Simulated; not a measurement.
# Mo2W2O8, r2SCAN: a self-consistent calculation at fixed positions

Program: an electronic-structure code (development build), plane waves with its own PAW datasets. The cell is a known structure type with other elements put in, at an estimated volume. It was generated, and needn't be a real material.

## Input

Lengths are in Å, energies in eV and positions fractional. Keys for the starting density, mixing and convergence are left out.

```yaml
crystal:
  lattice:
    - [0.0, 4.883058, 0.0]
    - [4.883058, 0.0, 0.0]
    - [2.441529, 2.441529, -5.30166]
  atoms:
    - { symbol: Mo, position: [0.375, 0.125, 0.75] }
    - { symbol: Mo, position: [0.625, 0.875, 0.25] }
    - { symbol: W, position: [0.875, 0.625, 0.75] }
    - { symbol: W, position: [0.125, 0.375, 0.25] }
    - { symbol: O, position: [0.1331, 0.2821, 0.9158] }
    - { symbol: O, position: [0.7821, 0.9511, 0.4158] }
    - { symbol: O, position: [0.4511, 0.8021, 0.9158] }
    - { symbol: O, position: [0.3021, 0.6331, 0.4158] }
    - { symbol: O, position: [0.8669, 0.7179, 0.0842] }
    - { symbol: O, position: [0.2179, 0.0489, 0.5842] }
    - { symbol: O, position: [0.5489, 0.1979, 0.0842] }
    - { symbol: O, position: [0.6979, 0.3669, 0.5842] }
kpoints:
  mp_grid: { grid: [4, 4, 4], shift: [0.0, 0.0, 0.0] }
magnetization:
  spin_polarized: false
scf:
  occupations: { method: fermi_dirac, width: 0.0187 }
  lower_state_search: "off"
hamiltonian:
  pseudopotentials: { kind: paw }
  xc: r2scan
basis:
  ecutwfc: 500
```

## Result

- Free energy: -35267.6636 eV per cell, -2938.9720 eV per atom (its zero depends on the PAW datasets)
- Energy extrapolated to zero smearing: -35267.6602 eV per cell
- Valence electrons: 104
- k-points at the start of the run: 14
- Spin: not polarised

Electrons near each atom are the smooth valence density's integral over a sphere (radii in Å: Mo 1.40, W 1.40, O 0.95). The spheres may overlap, only waves up to 11 Å⁻¹ are summed, and the values aren't ionic charges.

| Atom | Electrons |
|---|---|
| Mo 1 | 16.10 |
| Mo 2 | 16.10 |
| W 3 | 12.18 |
| W 4 | 12.18 |
| O 5 | 5.99 |
| O 6 | 5.99 |
| O 7 | 5.99 |
| O 8 | 5.99 |
| O 9 | 5.99 |
| O 10 | 5.99 |
| O 11 | 5.99 |
| O 12 | 5.99 |

Long-wave Fourier components of the smooth valence density, as its integral over the cell times exp(-iG·r), in electrons:

| h k l | d, Å | Re | Im |
|---|---|---|---|
| 0 1 0 | 4.435 | 4.44 | 0.00 |
| 0 1 1 | 4.435 | 4.44 | 0.00 |
| 1 0 0 | 4.435 | -4.44 | 0.00 |
| 1 0 1 | 4.435 | 4.44 | 0.00 |
| 1 1 0 | 2.893 | -29.2 | 0.00 |
| 1 1 2 | 2.893 | 29.2 | 0.00 |
| 1 -1 1 | 2.893 | 29.2 | 0.00 |
| 1 -1 -1 | 2.893 | -29.2 | 0.00 |
| 0 1 2 | 2.863 | -6.33 | 0.00 |
| 0 1 -1 | 2.863 | -6.33 | 0.00 |
| 1 0 2 | 2.863 | 6.33 | 0.00 |
| 1 0 -1 | 2.863 | -6.33 | 0.00 |
| 0 0 2 | 2.651 | -10.3 | 0.00 |
| 0 2 1 | 2.442 | 2.00 | 0.00 |

This state isn't known to be the ground state.
